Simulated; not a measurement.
# Ga3Na, PBE: a self-consistent calculation at fixed positions

Program: an electronic-structure code (development build), plane waves with its own PAW datasets. The cell is a known structure type with other elements put in, at an estimated volume. It was generated, and needn't be a real material.

## Input

Lengths are in Å, energies in eV and positions fractional. Keys for the starting density, mixing and convergence are left out.

```yaml
crystal:
  lattice:
    - [4.501795, 0.0, 0.0]
    - [0.0, 4.501795, 0.0]
    - [0.0, 0.0, 4.501795]
  atoms:
    - { symbol: Ga, position: [0.0, 0.5, 0.5] }
    - { symbol: Ga, position: [0.5, 0.0, 0.5] }
    - { symbol: Ga, position: [0.5, 0.5, 0.0] }
    - { symbol: Na, position: [0.0, 0.0, 0.0] }
kpoints:
  mp_grid: { grid: [4, 4, 4], shift: [0.0, 0.0, 0.0] }
magnetization:
  spin_polarized: false
scf:
  occupations: { method: fermi_dirac }
  lower_state_search: "off"
hamiltonian:
  pseudopotentials: { kind: paw }
  xc: pbe
basis:
  ecutwfc: 420
```

## Result

- Free energy: -12835.4450 eV per cell, -3208.8613 eV per atom (its zero depends on the PAW datasets)
- Energy extrapolated to zero smearing: -12835.4257 eV per cell
- Valence electrons: 48
- k-points at the start of the run: 10
- Spin: not polarised

Electrons near each atom are the smooth valence density's integral over a sphere (radii in Å: Ga 1.40, Na 1.40). The spheres may overlap, only waves up to 11 Å⁻¹ are summed, and the values aren't ionic charges.

| Atom | Electrons |
|---|---|
| Ga 1 | 11.76 |
| Ga 2 | 11.76 |
| Ga 3 | 11.76 |
| Na 4 | 8.37 |

Long-wave Fourier components of the smooth valence density, as its integral over the cell times exp(-iG·r), in electrons:

| h k l | d, Å | Re | Im |
|---|---|---|---|
| 0 0 1 | 4.502 | -3.17 | 0.00 |
| 0 1 0 | 4.502 | -3.17 | 0.00 |
| 1 0 0 | 4.502 | -3.17 | 0.00 |
| 0 1 1 | 3.183 | -2.55 | 0.00 |
| 0 1 -1 | 3.183 | -2.55 | 0.00 |
| 1 0 1 | 3.183 | -2.55 | 0.00 |
| 1 0 -1 | 3.183 | -2.55 | 0.00 |
| 1 1 0 | 3.183 | -2.55 | 0.00 |
| 1 -1 0 | 3.183 | -2.55 | 0.00 |
| 1 1 1 | 2.599 | 31.1 | 0.00 |
| 1 1 -1 | 2.599 | 31.1 | 0.00 |
| 1 -1 1 | 2.599 | 31.1 | 0.00 |
| 1 -1 -1 | 2.599 | 31.1 | 0.00 |
| 0 0 2 | 2.251 | 28.4 | 0.00 |

This state isn't known to be the ground state.
